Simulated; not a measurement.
# KRh2Ge9, r2SCAN: a self-consistent calculation at fixed positions

Program: an electronic-structure code (development build), plane waves with its own PAW datasets. The cell is a known structure type with other elements put in, at an estimated volume. It was generated, and needn't be a real material.

## Input

Lengths are in Å, energies in eV and positions fractional. Keys for the starting density, mixing and convergence are left out.

```yaml
crystal:
  lattice:
    - [4.082405, 7.070931, 0.0]
    - [-4.082405, 7.070931, 0.0]
    - [0.0, 0.0, 3.934414]
  atoms:
    - { symbol: K, position: [0.0, 0.0, 0.0] }
    - { symbol: Rh, position: [0.3333, 0.3334, 0.0] }
    - { symbol: Rh, position: [0.6666, 0.6667, 0.0] }
    - { symbol: Ge, position: [0.2084, 0.20839, 0.5] }
    - { symbol: Ge, position: [0.79161, 0.41679, 0.5] }
    - { symbol: Ge, position: [0.58321, 0.2084, 0.5] }
    - { symbol: Ge, position: [0.7916, 0.79161, 0.5] }
    - { symbol: Ge, position: [0.20839, 0.58321, 0.5] }
    - { symbol: Ge, position: [0.41679, 0.7916, 0.5] }
    - { symbol: Ge, position: [0.0, 0.5, 0.0] }
    - { symbol: Ge, position: [0.5, 0.5, 0.0] }
    - { symbol: Ge, position: [0.5, 0.0, 0.0] }
kpoints:
  mp_grid: { grid: [3, 3, 5], shift: [0.0, 0.0, 0.0] }
magnetization:
  spin_polarized: false
scf:
  occupations: { method: fermi_dirac }
  lower_state_search: "off"
hamiltonian:
  pseudopotentials: { kind: paw }
  xc: r2scan
basis:
  ecutwfc: 500
```

## Result

- Free energy: -53097.7286 eV per cell, -4424.8107 eV per atom (its zero depends on the PAW datasets)
- Energy extrapolated to zero smearing: -53097.6238 eV per cell
- Valence electrons: 169
- k-points at the start of the run: 12
- Spin: not polarised

Electrons near each atom are the smooth valence density's integral over a sphere (radii in Å: K 1.40, Rh 1.40, Ge 1.40). The spheres may overlap, only waves up to 11 Å⁻¹ are summed, and the values aren't ionic charges.

| Atom | Electrons |
|---|---|
| K 1 | 7.88 |
| Rh 2 | 16.71 |
| Rh 3 | 16.71 |
| Ge 4 | 12.85 |
| Ge 5 | 12.86 |
| Ge 6 | 12.86 |
| Ge 7 | 12.85 |
| Ge 8 | 12.86 |
| Ge 9 | 12.86 |
| Ge 10 | 13.13 |
| Ge 11 | 13.13 |
| Ge 12 | 13.13 |

Long-wave Fourier components of the smooth valence density, as its integral over the cell times exp(-iG·r), in electrons:

| h k l | d, Å | Re | Im |
|---|---|---|---|
| 0 1 0 | 7.071 | -29.6 | 0.00 |
| 1 0 0 | 7.071 | -29.6 | 0.00 |
| 1 1 0 | 7.071 | -29.6 | 0.00 |
| 1 -1 0 | 4.082 | 12.0 | 0.02 |
| 1 2 0 | 4.082 | 12.0 | -0.01 |
| 2 1 0 | 4.082 | 12.0 | 0.01 |
| 0 0 1 | 3.934 | -1.25 | 0.00 |
| 0 2 0 | 3.535 | -0.89 | 0.01 |
| 2 0 0 | 3.535 | -0.89 | -0.01 |
| 2 2 0 | 3.535 | -0.90 | 0.00 |
| 0 1 1 | 3.438 | -9.52 | 0.00 |
| 0 1 -1 | 3.438 | -9.52 | 0.00 |
| 1 0 1 | 3.438 | -9.52 | 0.00 |
| 1 0 -1 | 3.438 | -9.52 | 0.00 |

This state isn't known to be the ground state.
